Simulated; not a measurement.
# F4K2Cu, PBE: a self-consistent calculation at fixed positions

Program: an electronic-structure code (development build), plane waves with its own PAW datasets. The cell is a slab in vacuum. It was generated, and needn't be a real material.

## Input

Lengths are in Å, energies in eV and positions fractional. Keys for the starting density, mixing and convergence are left out.

```yaml
crystal:
  lattice:
    - [6.94058, 0.0, 0.0]
    - [1.271772, 3.981958, 0.0]
    - [0.0, 0.0, 20.17288184]
  atoms:
    - { symbol: F, position: [0.046873, 0.977345, 0.44889905] }
    - { symbol: F, position: [0.16369, 0.416757, 0.5490308] }
    - { symbol: K, position: [0.316634, 0.337144, 0.42135775] }
    - { symbol: K, position: [0.784235, 0.595526, 0.48079753] }
    - { symbol: Cu, position: [0.160554, 0.915797, 0.55023876] }
    - { symbol: F, position: [0.880622, 0.056898, 0.57864226] }
    - { symbol: F, position: [0.426777, 0.795099, 0.5155217] }
kpoints:
  mp_grid: { grid: [3, 5, 1], shift: [0.5, 0.5, 0.0] }
magnetization:
  spin_polarized: false
scf:
  occupations: { method: fermi_dirac }
  lower_state_search: "off"
hamiltonian:
  pseudopotentials: { kind: paw }
  xc: pbe
efield:
  axis: 3
  dipole_correction: true
basis:
  ecutwfc: 420
```

## Result

- Free energy: -12936.5662 eV per cell, -1848.0809 eV per atom (its zero depends on the PAW datasets)
- Energy extrapolated to zero smearing: -12936.5258 eV per cell
- Valence electrons: 65
- k-points at the start of the run: 8
- Spin: not polarised

Electrons near each atom are the smooth valence density's integral over a sphere (radii in Å: F 0.96, K 1.40, Cu 1.40). The spheres may overlap, only waves up to 11 Å⁻¹ are summed, and the values aren't ionic charges.

| Atom | Electrons |
|---|---|
| F 1 | 6.67 |
| F 2 | 6.65 |
| K 3 | 7.79 |
| K 4 | 7.83 |
| Cu 5 | 18.58 |
| F 6 | 6.62 |
| F 7 | 6.68 |

Long-wave Fourier components of the smooth valence density, as its integral over the cell times exp(-iG·r), in electrons:

| h k l | d, Å | Re | Im |
|---|---|---|---|
| 0 0 1 | 20.173 | -60.8 | 4.74 |
| 0 0 2 | 10.086 | 49.4 | -9.08 |
| 0 0 3 | 6.724 | -33.4 | 12.5 |
| 1 0 0 | 6.612 | 17.0 | -20.5 |
| 1 0 1 | 6.283 | -14.3 | 23.9 |
| 1 0 -1 | 6.283 | -17.1 | 14.3 |
| 1 0 2 | 5.529 | 8.50 | -23.5 |
| 1 0 -2 | 5.529 | 15.5 | -6.78 |
| 0 0 4 | 5.043 | 16.1 | -14.6 |
| 1 0 3 | 4.714 | 0.13 | 19.3 |
| 1 0 -3 | 4.714 | -13.4 | -0.43 |
| 0 0 5 | 4.035 | -0.74 | 15.1 |
| 1 0 4 | 4.010 | -10.3 | -12.0 |
| 1 0 -4 | 4.010 | 11.3 | 6.07 |

This state isn't known to be the ground state.
